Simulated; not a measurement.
# Mg4In4, PBE: a self-consistent calculation at fixed positions

Program: an electronic-structure code (development build), plane waves with its own PAW datasets. The cell is a crystal's, with a point defect. It was generated, and needn't be a real material.

## Input

Lengths are in Å, energies in eV and positions fractional. Keys for the starting density, mixing and convergence are left out.

```yaml
crystal:
  lattice:
    - [4.485853, -0.015913, -0.005261]
    - [-0.015913, 4.444357, 2.0e-06]
    - [-0.01009, 4.0e-06, 8.562681]
  atoms:
    - { symbol: Mg, position: [0.038952, 0.487406, 0.204641] }
    - { symbol: In, position: [0.998511, 0.453555, 0.721942] }
    - { symbol: Mg, position: [0.517539, 0.988745, 0.268673] }
    - { symbol: Mg, position: [0.487146, 0.010347, 0.75282] }
    - { symbol: In, position: [0.06942, 0.006773, 0.977195] }
    - { symbol: In, position: [0.009725, 0.038358, 0.514713] }
    - { symbol: In, position: [0.506272, 0.49474, 0.984598] }
    - { symbol: Mg, position: [0.518676, 0.463163, 0.51543] }
kpoints:
  mp_grid: { grid: [4, 4, 2], shift: [0.5, 0.0, 0.0] }
magnetization:
  spin_polarized: false
scf:
  occupations: { method: fermi_dirac }
  lower_state_search: "off"
hamiltonian:
  pseudopotentials: { kind: paw }
  xc: pbe
basis:
  ecutwfc: 420
```

## Result

- Free energy: -30085.3402 eV per cell, -3760.6675 eV per atom (its zero depends on the PAW datasets)
- Energy extrapolated to zero smearing: -30085.2768 eV per cell
- Valence electrons: 92
- k-points at the start of the run: 16
- Spin: not polarised

Electrons near each atom are the smooth valence density's integral over a sphere (radii in Å: Mg 1.40, In 1.40). The spheres may overlap, only waves up to 11 Å⁻¹ are summed, and the values aren't ionic charges.

| Atom | Electrons |
|---|---|
| Mg 1 | 8.93 |
| In 2 | 11.67 |
| Mg 3 | 8.88 |
| Mg 4 | 9.06 |
| In 5 | 11.60 |
| In 6 | 11.63 |
| In 7 | 11.56 |
| Mg 8 | 9.00 |

Long-wave Fourier components of the smooth valence density, as the integral over the cell of the density times exp(-iG·r), in electrons:

| h k l | d, Å | Re | Im |
|---|---|---|---|
| 0 0 1 | 8.563 | 2.11 | 7.73 |
| 1 0 0 | 4.486 | 2.27 | -5.11 |
| 0 1 0 | 4.444 | 0.37 | -8.45 |
| 0 0 2 | 4.281 | 4.34 | -4.29 |
| 1 0 -1 | 3.977 | -1.05 | -6.63 |
| 1 0 1 | 3.970 | -0.90 | -2.47 |
| 0 1 -1 | 3.945 | -6.36 | 4.14 |
| 0 1 1 | 3.945 | 0.76 | 2.98 |
| 1 -1 0 | 3.168 | 1.10 | 0.04 |
| 1 1 0 | 3.146 | 0.53 | -6.16 |
| 1 0 -2 | 3.101 | 0.83 | 6.68 |
| 1 0 2 | 3.094 | 0.57 | -9.18 |
| 0 1 -2 | 3.083 | 1.03 | -10.5 |
| 0 1 2 | 3.083 | -2.40 | 7.57 |

This state isn't known to be the ground state.
